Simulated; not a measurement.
# Na2C4Ag2N4, PBE: a self-consistent calculation at fixed positions

Program: an electronic-structure code (development build), plane waves with its own PAW datasets. The cell is disordered. It was generated, and needn't be a real material.

## Input

Lengths are in Å, energies in eV and positions fractional. Keys for the starting density, mixing and convergence are left out.

```yaml
crystal:
  lattice:
    - [6.392351, 0.35744, 0.953925]
    - [0.67776, 6.838858, -0.18462]
    - [0.65415, 0.679957, 5.543411]
  atoms:
    - { symbol: Na, position: [0.963011, 0.684856, 0.05189] }
    - { symbol: Na, position: [0.89237, 0.400085, 0.598553] }
    - { symbol: C, position: [0.086185, 0.946163, 0.341965] }
    - { symbol: C, position: [0.071019, 0.016457, 0.721941] }
    - { symbol: C, position: [0.377791, 0.715216, 0.302607] }
    - { symbol: C, position: [0.311613, 0.325253, 0.250249] }
    - { symbol: Ag, position: [0.600116, 0.058957, 0.963886] }
    - { symbol: Ag, position: [0.372205, 0.425621, 0.683134] }
    - { symbol: "N", position: [0.629622, 0.433649, 0.216875] }
    - { symbol: "N", position: [0.171146, 0.146628, 0.00769] }
    - { symbol: "N", position: [0.563843, 0.647921, 0.922063] }
    - { symbol: "N", position: [0.386474, 0.834002, 0.651356] }
kpoints:
  mp_grid: { grid: [3, 3, 4], shift: [0.0, 0.0, 0.5] }
magnetization:
  spin_polarized: false
scf:
  occupations: { method: fermi_dirac }
  lower_state_search: "off"
hamiltonian:
  pseudopotentials: { kind: paw }
  xc: pbe
basis:
  ecutwfc: 420
```

## Result

- Free energy: -20658.3611 eV per cell, -1721.5301 eV per atom (its zero depends on the PAW datasets)
- Energy extrapolated to zero smearing: -20658.2184 eV per cell
- Valence electrons: 92
- k-points at the start of the run: 18
- Spin: not polarised

Electrons near each atom are the smooth valence density's integral over a sphere (radii in Å: Na 1.40, C 1.06, Ag 1.40, N 1.02). The spheres may overlap, only waves up to 11 Å⁻¹ are summed, and the values aren't ionic charges.

| Atom | Electrons |
|---|---|
| Na 1 | 8.14 |
| Na 2 | 8.14 |
| C 3 | 2.96 |
| C 4 | 3.01 |
| C 5 | 2.95 |
| C 6 | 2.95 |
| Ag 7 | 17.71 |
| Ag 8 | 17.75 |
| N 9 | 4.22 |
| N 10 | 4.21 |
| N 11 | 4.20 |
| N 12 | 4.16 |

Long-wave Fourier components of the smooth valence density, as its integral over the cell times exp(-iG·r), in electrons:

| h k l | d, Å | Re | Im |
|---|---|---|---|
| 0 1 0 | 6.783 | -6.50 | -8.15 |
| 1 0 0 | 6.189 | -17.8 | -6.13 |
| 0 0 1 | 5.406 | 13.6 | 16.0 |
| 1 1 0 | 4.887 | -0.10 | 11.9 |
| 1 0 1 | 4.711 | -1.66 | 3.56 |
| 0 1 1 | 4.377 | 25.4 | -1.91 |
| 1 -1 0 | 4.310 | 2.14 | -0.26 |
| 1 1 1 | 4.187 | -20.6 | 13.5 |
| 0 1 -1 | 4.092 | 10.6 | 8.43 |
| 1 0 -1 | 3.637 | -11.3 | 20.7 |
| 1 -1 1 | 3.615 | -17.2 | -2.05 |
| 0 2 0 | 3.391 | 14.8 | 4.22 |
| 1 1 -1 | 3.243 | -9.30 | 12.8 |
| 1 -1 -1 | 3.170 | 4.35 | -6.78 |

This state isn't known to be the ground state.
